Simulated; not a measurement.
# Mg2Gd2, PBE +U: a self-consistent calculation at fixed positions

Program: an electronic-structure code (development build), plane waves with its own PAW datasets. The cell is a slab in vacuum. It was generated, and needn't be a real material.

## Input

Lengths are in Å, energies in eV and positions fractional. Keys for the starting density, mixing and convergence are left out.

```yaml
crystal:
  lattice:
    - [3.712272, 0.0, 0.0]
    - [-1.8e-05, 3.712575, 0.0]
    - [0.0, 0.0, 22.50040747]
  atoms:
    - { symbol: Mg, position: [0.47112, 0.564309, 0.37777094] }
    - { symbol: Mg, position: [0.532864, 0.495011, 0.54360593] }
    - { symbol: Gd, position: [0.977973, 0.044915, 0.45724549] }
    - { symbol: Gd, position: [0.052245, 0.951486, 0.62222906] }
kpoints:
  mp_grid: { grid: [5, 5, 1], shift: [0.0, 0.0, 0.0] }
magnetization:
  spin_polarized: true
scf:
  occupations: { method: cold, width: 0.1189 }
hamiltonian:
  pseudopotentials: { kind: paw }
  xc: pbe
  hubbard:
    projectors: all-electron-ortho-atomic
    sites: [{ species: Gd, l: f, u_eff: 3.67 }]
efield:
  axis: 3
  dipole_correction: true
basis:
  ecutwfc: 420
```

## Result

- Free energy: -22510.4388 eV per cell, -5627.6097 eV per atom (its zero depends on the PAW datasets)
- Energy extrapolated to zero smearing: -22510.4413 eV per cell
- Valence electrons: 56
- k-points at the start of the run: 13
- Spin: collinear
- Total spin moment of the cell: about 0.2 μB

Electrons near each atom are the smooth valence density's integral over a sphere (radii in Å: Mg 1.40, Gd 1.40). The spheres may overlap, only waves up to 11 Å⁻¹ are summed, and the values aren't ionic charges. The spin moments are the program's own, from other spheres that don't overlap.

| Atom | Electrons | Spin moment, μB |
|---|---|---|
| Mg 1 | 8.85 | -0.01 |
| Mg 2 | 9.04 | 0.00 |
| Gd 3 | 15.73 | -7.27 |
| Gd 4 | 15.65 | 7.33 |

Long-wave Fourier components of the smooth valence density, as its integral over the cell times exp(-iG·r), in electrons:

| h k l | d, Å | Re | Im |
|---|---|---|---|
| 0 0 1 | 22.500 | -46.6 | 3.42 |
| 0 0 2 | 11.250 | 24.0 | -3.73 |
| 0 0 3 | 7.500 | -0.61 | 0.30 |
| 0 0 4 | 5.625 | -12.5 | 4.79 |
| 0 0 5 | 4.500 | 12.2 | -8.50 |
| 0 0 6 | 3.750 | -3.37 | 8.98 |
| 0 1 0 | 3.713 | 8.29 | 2.98 |
| 1 0 0 | 3.712 | 8.23 | -1.97 |
| 0 1 1 | 3.663 | -8.05 | 6.24 |
| 0 1 -1 | 3.663 | -5.61 | -8.80 |
| 1 0 1 | 3.663 | -5.21 | 8.37 |
| 1 0 -1 | 3.663 | -8.63 | -7.11 |
| 0 1 2 | 3.526 | 5.41 | -11.0 |
| 0 1 -2 | 3.526 | 1.27 | 5.52 |

This state isn't known to be the ground state.
